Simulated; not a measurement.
# Mo2N2, PBE +U: a self-consistent calculation at fixed positions

Program: an electronic-structure code (development build), plane waves with its own PAW datasets. The cell is a known structure type with other elements put in, at an estimated volume. It was generated, and needn't be a real material.

## Input

Lengths are in Å, energies in eV and positions fractional. Keys for the starting density, mixing and convergence are left out.

```yaml
crystal:
  lattice:
    - [4.37482096, 2.18741048, 2.18741048]
    - [2.18741048, 4.37482096, 2.18741048]
    - [2.18741048, 2.18741048, 4.37482096]
  symmetry: { detect: false, time_reversal: true }
  atoms:
    - { symbol: Mo, position: [0.0, 0.0, 0.0], spin: 3.0 }
    - { symbol: Mo, position: [0.5, 0.5, 0.5], spin: 3.0 }
    - { symbol: "N", position: [0.25, 0.25, 0.25] }
    - { symbol: "N", position: [0.75, 0.75, 0.75] }
kpoints:
  mp_grid: { grid: [7, 7, 7], shift: [0.5, 0.5, 0.5] }
magnetization:
  spin_polarized: true
scf:
  occupations: { method: fermi_dirac }
hamiltonian:
  pseudopotentials: { kind: paw }
  xc: pbe
  hubbard:
    projectors: all-electron-ortho-atomic
    sites: [{ species: Mo, l: d, u_eff: 2.02 }]
basis:
  ecutwfc: 420
```

## Result

- Free energy: -10675.3499 eV per cell, -2668.8375 eV per atom (its zero depends on the PAW datasets)
- Energy extrapolated to zero smearing: -10675.3076 eV per cell
- Valence electrons: 38
- k-points at the start of the run: 172
- Spin: collinear
- Total spin moment of the cell: about 0.0 μB

Electrons near each atom are the smooth valence density's integral over a sphere (radii in Å: Mo 1.40, N 1.02). The spheres may overlap, only waves up to 11 Å⁻¹ are summed, and the values aren't ionic charges. The spin moments are the program's own, from other spheres that don't overlap.

| Atom | Electrons | Spin moment, μB |
|---|---|---|
| Mo 1 | 12.94 | 1.25 |
| Mo 2 | 12.94 | -1.24 |
| N 3 | 5.06 | 0.00 |
| N 4 | 5.06 | 0.00 |

Long-wave Fourier components of the smooth valence density, as the integral over the cell of the density times exp(-iG·r), in electrons:

| h k l | d, Å | Re | Im |
|---|---|---|---|
| 0 1 1 | 2.526 | 6.82 | 0.00 |
| 2 2 2 | 2.526 | 6.91 | 0.00 |
| 1 0 1 | 2.526 | 6.82 | 0.00 |
| 1 1 0 | 2.526 | 6.82 | 0.00 |
| 1 1 2 | 2.187 | 15.0 | 0.00 |
| 1 2 1 | 2.187 | 15.0 | 0.00 |
| 2 1 1 | 2.187 | 15.0 | 0.00 |
| 2 3 3 | 1.547 | 7.20 | 0.00 |
| 0 1 -1 | 1.547 | 7.14 | 0.00 |
| 1 0 -1 | 1.547 | 7.14 | 0.00 |
| 1 -1 0 | 1.547 | 7.14 | 0.00 |
| 3 2 3 | 1.547 | 7.20 | 0.00 |
| 3 3 2 | 1.547 | 7.20 | 0.00 |
| 1 3 2 | 1.319 | 1.42 | 0.00 |

This state isn't known to be the ground state.
